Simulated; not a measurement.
# Ge2SiCa4, r2SCAN: a self-consistent calculation at fixed positions

Program: an electronic-structure code (development build), plane waves with its own PAW datasets. The cell is a known structure type with other elements put in, then strained and with its atoms displaced. It was generated, and needn't be a real material.

## Input

Lengths are in Å, energies in eV and positions fractional. Keys for the starting density, mixing and convergence are left out.

```yaml
crystal:
  lattice:
    - [5.408913, -0.013878, 0.000109]
    - [-2.716475, 4.621817, -0.006487]
    - [-2.708313, 1.535064, 7.373968]
  atoms:
    - { symbol: Ge, position: [0.394138, 0.584655, 0.241913] }
    - { symbol: Ge, position: [0.234426, 0.663985, 0.806916] }
    - { symbol: Si, position: [0.141751, 0.865129, 0.399705] }
    - { symbol: Ca, position: [0.839103, 0.171866, 0.522046] }
    - { symbol: Ca, position: [0.703666, 0.348539, 0.095358] }
    - { symbol: Ca, position: [0.006725, 0.993541, 0.982009] }
    - { symbol: Ca, position: [0.502551, 0.405902, 0.614309] }
kpoints:
  mp_grid: { grid: [4, 4, 3], shift: [0.5, 0.0, 0.5] }
magnetization:
  spin_polarized: false
scf:
  occupations: { method: gaussian, width: 0.0123 }
  lower_state_search: "off"
hamiltonian:
  pseudopotentials: { kind: paw }
  xc: r2scan
basis:
  ecutwfc: 500
```

## Result

- Free energy: -16531.2252 eV per cell, -2361.6036 eV per atom (its zero depends on the PAW datasets)
- Energy extrapolated to zero smearing: -16531.2249 eV per cell
- Valence electrons: 72
- k-points at the start of the run: 24
- Spin: not polarised

Electrons near each atom are the smooth valence density's integral over a sphere (radii in Å: Ge 1.40, Si 1.40, Ca 1.40). The spheres may overlap, only waves up to 11 Å⁻¹ are summed, and the values aren't ionic charges.

| Atom | Electrons |
|---|---|
| Ge 1 | 12.74 |
| Ge 2 | 12.68 |
| Si 3 | 2.96 |
| Ca 4 | 8.46 |
| Ca 5 | 8.45 |
| Ca 6 | 8.46 |
| Ca 7 | 8.48 |

Long-wave Fourier components of the smooth valence density, as its integral over the cell times exp(-iG·r), in electrons:

| h k l | d, Å | Re | Im |
|---|---|---|---|
| 0 0 1 | 7.376 | 3.18 | 0.21 |
| 1 -1 -1 | 4.575 | -4.07 | 2.88 |
| 1 0 0 | 4.555 | -4.84 | -7.87 |
| 0 1 0 | 4.520 | -14.2 | 1.59 |
| 1 -1 0 | 4.310 | -1.52 | 9.35 |
| 1 0 -1 | 4.294 | 0.26 | -10.8 |
| 0 1 1 | 4.255 | -1.16 | 10.3 |
| 0 0 2 | 3.688 | -2.69 | -4.96 |
| 1 -1 -2 | 3.569 | 12.8 | -5.09 |
| 1 0 1 | 3.560 | 10.6 | 3.06 |
| 0 1 -1 | 3.549 | 3.27 | 3.60 |
| 1 -1 1 | 3.217 | 2.76 | -10.5 |
| 1 0 -2 | 3.210 | 1.03 | 9.97 |
| 0 1 2 | 3.190 | 4.06 | -11.4 |

This state isn't known to be the ground state.
